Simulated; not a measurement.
# HgAs2O6, r2SCAN: a self-consistent calculation at fixed positions

Program: an electronic-structure code (development build), plane waves with its own PAW datasets. The cell is a slab in vacuum. It was generated, and needn't be a real material.

## Input

Lengths are in Å, energies in eV and positions fractional. Keys for the starting density, mixing and convergence are left out.

```yaml
crystal:
  lattice:
    - [4.795444, 0.0, 0.0]
    - [-2.393575, 4.28918, 0.0]
    - [0.0, 0.0, 20.582431]
  atoms:
    - { symbol: Hg, position: [0.996929, 0.98435, 0.41297357] }
    - { symbol: As, position: [0.376349, 0.655804, 0.52663272] }
    - { symbol: As, position: [0.680867, 0.349489, 0.53963455] }
    - { symbol: O, position: [0.34733, 0.97857, 0.46864071] }
    - { symbol: O, position: [0.978306, 0.354431, 0.48133727] }
    - { symbol: O, position: [0.622008, 0.634456, 0.48128239] }
    - { symbol: O, position: [0.033046, 0.68188, 0.58702643] }
    - { symbol: O, position: [0.59708, 0.977821, 0.57789778] }
    - { symbol: O, position: [0.39554, 0.390538, 0.57973696] }
kpoints:
  mp_grid: { grid: [4, 4, 1], shift: [0.5, 0.5, 0.0] }
magnetization:
  spin_polarized: false
scf:
  occupations: { method: fermi_dirac, width: 0.1076 }
  lower_state_search: "off"
hamiltonian:
  pseudopotentials: { kind: paw }
  xc: r2scan
efield:
  axis: 3
  dipole_correction: true
  amplitude: -0.104
basis:
  ecutwfc: 500
```

## Result

- Free energy: -26957.1169 eV per cell, -2995.2352 eV per atom (its zero depends on the PAW datasets)
- Energy extrapolated to zero smearing: -26957.0687 eV per cell
- Valence electrons: 86
- k-points at the start of the run: 8
- Spin: not polarised

Electrons near each atom are the smooth valence density's integral over a sphere (radii in Å: Hg 1.40, As 1.40, O 0.95). The spheres may overlap, only waves up to 11 Å⁻¹ are summed, and the values aren't ionic charges.

| Atom | Electrons |
|---|---|
| Hg 1 | 18.50 |
| As 2 | 16.79 |
| As 3 | 15.68 |
| O 4 | 5.63 |
| O 5 | 5.71 |
| O 6 | 6.06 |
| O 7 | 5.52 |
| O 8 | 5.77 |
| O 9 | 5.91 |

Long-wave Fourier components of the smooth valence density, as its integral over the cell times exp(-iG·r), in electrons:

| h k l | d, Å | Re | Im |
|---|---|---|---|
| 0 0 1 | 20.582 | -79.1 | 2.20 |
| 0 0 2 | 10.291 | 60.7 | -4.73 |
| 0 0 3 | 6.861 | -36.4 | 7.53 |
| 0 0 4 | 5.146 | 13.0 | -10.1 |
| 0 1 0 | 4.289 | -0.36 | 4.40 |
| 0 1 1 | 4.199 | 2.54 | -15.4 |
| 0 1 -1 | 4.199 | 1.80 | 7.61 |
| 1 0 0 | 4.188 | -2.56 | 1.38 |
| 1 -1 0 | 4.184 | 3.77 | -0.55 |
| 0 0 5 | 4.117 | 4.02 | 11.6 |
| 1 0 1 | 4.104 | 3.47 | -12.7 |
| 1 0 -1 | 4.104 | 4.96 | 9.91 |
| 1 -1 1 | 4.100 | -1.80 | -9.97 |
| 1 -1 -1 | 4.100 | -2.25 | 9.87 |

This state isn't known to be the ground state.
